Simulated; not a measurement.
# KCdBr3, a composed functional: a self-consistent calculation at fixed positions

Program: an electronic-structure code (development build), plane waves with its own PAW datasets. The cell is a known structure type with other elements put in, then strained and with its atoms displaced. It was generated, and needn't be a real material.

## Input

Lengths are in Å, energies in eV and positions fractional. Keys for the starting density, mixing and convergence are left out.

```yaml
crystal:
  lattice:
    - [5.153984, -0.178703, -0.039121]
    - [-0.178703, 5.108843, -0.070471]
    - [-0.039121, -0.070471, 5.312967]
  atoms:
    - { symbol: K, position: [0.973969, 0.95969, 0.063194] }
    - { symbol: Cd, position: [0.420288, 0.450484, 0.518492] }
    - { symbol: Br, position: [0.008427, 0.518277, 0.569408] }
    - { symbol: Br, position: [0.457216, 0.00103, 0.486887] }
    - { symbol: Br, position: [0.584218, 0.470937, 0.006688] }
kpoints:
  mp_grid: { grid: [4, 4, 4], shift: [0.5, 0.5, 0.0] }
magnetization:
  spin_polarized: false
scf:
  occupations: { method: gaussian, width: 0.0823 }
  lower_state_search: "off"
hamiltonian:
  pseudopotentials: { kind: paw }
  xc: { exchange: { slater: 0.81, pbe: 0.19 }, correlation: pbe }
basis:
  ecutwfc: 420
```

## Result

- Free energy: -17627.7102 eV per cell, -3525.5420 eV per atom (its zero depends on the PAW datasets)
- Energy extrapolated to zero smearing: -17627.7102 eV per cell
- Valence electrons: 50
- k-points at the start of the run: 32
- Spin: not polarised

Electrons near each atom are the smooth valence density's integral over a sphere (radii in Å: K 1.40, Cd 1.40, Br 1.40). The spheres may overlap, only waves up to 11 Å⁻¹ are summed, and the values aren't ionic charges.

| Atom | Electrons |
|---|---|
| K 1 | 7.80 |
| Cd 2 | 19.12 |
| Br 3 | 6.33 |
| Br 4 | 6.23 |
| Br 5 | 6.08 |

Long-wave Fourier components of the smooth valence density, as its integral over the cell times exp(-iG·r), in electrons:

| h k l | d, Å | Re | Im |
|---|---|---|---|
| 0 0 1 | 5.311 | -15.3 | 0.81 |
| 1 0 0 | 5.144 | -12.4 | -6.07 |
| 0 1 0 | 5.098 | -14.5 | -3.84 |
| 1 -1 0 | 3.755 | 16.0 | -1.60 |
| 0 1 -1 | 3.730 | 14.4 | 10.6 |
| 1 0 -1 | 3.726 | 14.0 | 13.1 |
| 1 0 1 | 3.665 | 16.5 | 9.59 |
| 0 1 1 | 3.628 | 16.0 | -0.74 |
| 1 1 0 | 3.501 | 11.5 | 11.4 |
| 1 -1 1 | 3.078 | -1.29 | -5.51 |
| 1 -1 -1 | 3.054 | -0.21 | -2.40 |
| 1 1 -1 | 2.965 | 3.56 | -6.70 |
| 1 1 1 | 2.883 | 1.89 | -9.91 |
| 0 0 2 | 2.655 | 20.8 | -7.49 |

This state isn't known to be the ground state.
